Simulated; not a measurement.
# S8Sm6, r2SCAN: a self-consistent calculation at fixed positions

Program: an electronic-structure code (development build), plane waves with its own PAW datasets. The cell matches entry 4031657 of the Crystallography Open Database, at 1.041 times its volume per atom.

## Input

Lengths are in Å, energies in eV and positions fractional. Keys for the starting density, mixing and convergence are left out.

```yaml
crystal:
  lattice:
    - [-4.30741793, 4.30741793, 4.30741793]
    - [4.30741793, -4.30741793, 4.30741793]
    - [4.30741793, 4.30741793, -4.30741793]
  atoms:
    - { symbol: S, position: [0.144, 0.144, 0.144] }
    - { symbol: S, position: [0.856, 0.5, 0.0] }
    - { symbol: S, position: [0.5, 0.0, 0.356] }
    - { symbol: S, position: [0.0, 0.856, 0.5] }
    - { symbol: S, position: [0.356, 0.5, 0.0] }
    - { symbol: S, position: [0.644, 0.644, 0.644] }
    - { symbol: S, position: [0.0, 0.356, 0.5] }
    - { symbol: S, position: [0.5, 0.0, 0.856] }
    - { symbol: Sm, position: [0.25, 0.625, 0.375] }
    - { symbol: Sm, position: [0.375, 0.25, 0.625] }
    - { symbol: Sm, position: [0.75, 0.875, 0.125] }
    - { symbol: Sm, position: [0.125, 0.75, 0.875] }
    - { symbol: Sm, position: [0.625, 0.375, 0.25] }
    - { symbol: Sm, position: [0.875, 0.125, 0.75] }
kpoints:
  mp_grid: { grid: [3, 3, 3], shift: [0.5, 0.5, 0.5] }
magnetization:
  spin_polarized: false
scf:
  occupations: { method: fermi_dirac }
  lower_state_search: standard
hamiltonian:
  pseudopotentials: { kind: paw }
  xc: r2scan
basis:
  ecutwfc: 500
```

## Result

- Free energy: -56799.1969 eV per cell, -4057.0855 eV per atom (its zero depends on the PAW datasets)
- Energy extrapolated to zero smearing: -56798.5989 eV per cell
- Valence electrons: 144
- k-points at the start of the run: 14 (the crystal's symmetry wasn't imposed)
- Spin: not polarised

Electrons near each atom are the smooth valence density's integral over a sphere (radii in Å: S 1.32, Sm 1.40). The spheres may overlap, only waves up to 11 Å⁻¹ are summed, and the values aren't ionic charges.

| Atom | Electrons |
|---|---|
| S 1 | 5.41 |
| S 2 | 5.41 |
| S 3 | 5.41 |
| S 4 | 5.41 |
| S 5 | 5.41 |
| S 6 | 5.41 |
| S 7 | 5.41 |
| S 8 | 5.41 |
| Sm 9 | 13.59 |
| Sm 10 | 13.59 |
| Sm 11 | 13.59 |
| Sm 12 | 13.59 |
| Sm 13 | 13.59 |
| Sm 14 | 13.59 |

Long-wave Fourier components of the smooth valence density, as its integral over the cell times exp(-iG·r), in electrons:

| h k l | d, Å | Re | Im |
|---|---|---|---|
| 0 1 -2 | 3.517 | 11.4 | 21.4 |
| 0 2 -1 | 3.517 | -11.5 | 21.4 |
| 1 0 1 | 3.517 | 11.5 | 21.4 |
| 1 1 0 | 3.517 | 11.4 | 21.4 |
| 1 1 -2 | 3.517 | -11.4 | -21.4 |
| 0 1 1 | 3.517 | 11.4 | 21.4 |
| 1 0 -2 | 3.517 | -11.5 | -21.4 |
| 1 -2 1 | 3.517 | -11.5 | -21.4 |
| 2 0 -1 | 3.517 | 11.5 | -21.4 |
| 2 -1 0 | 3.517 | -11.4 | 21.4 |
| 1 -2 0 | 3.517 | 11.5 | 21.4 |
| 2 -1 -1 | 3.517 | -11.4 | 21.4 |
| 0 0 2 | 3.046 | -9.05 | 0.00 |
| 0 2 0 | 3.046 | -9.03 | 0.01 |

This state isn't known to be the ground state.
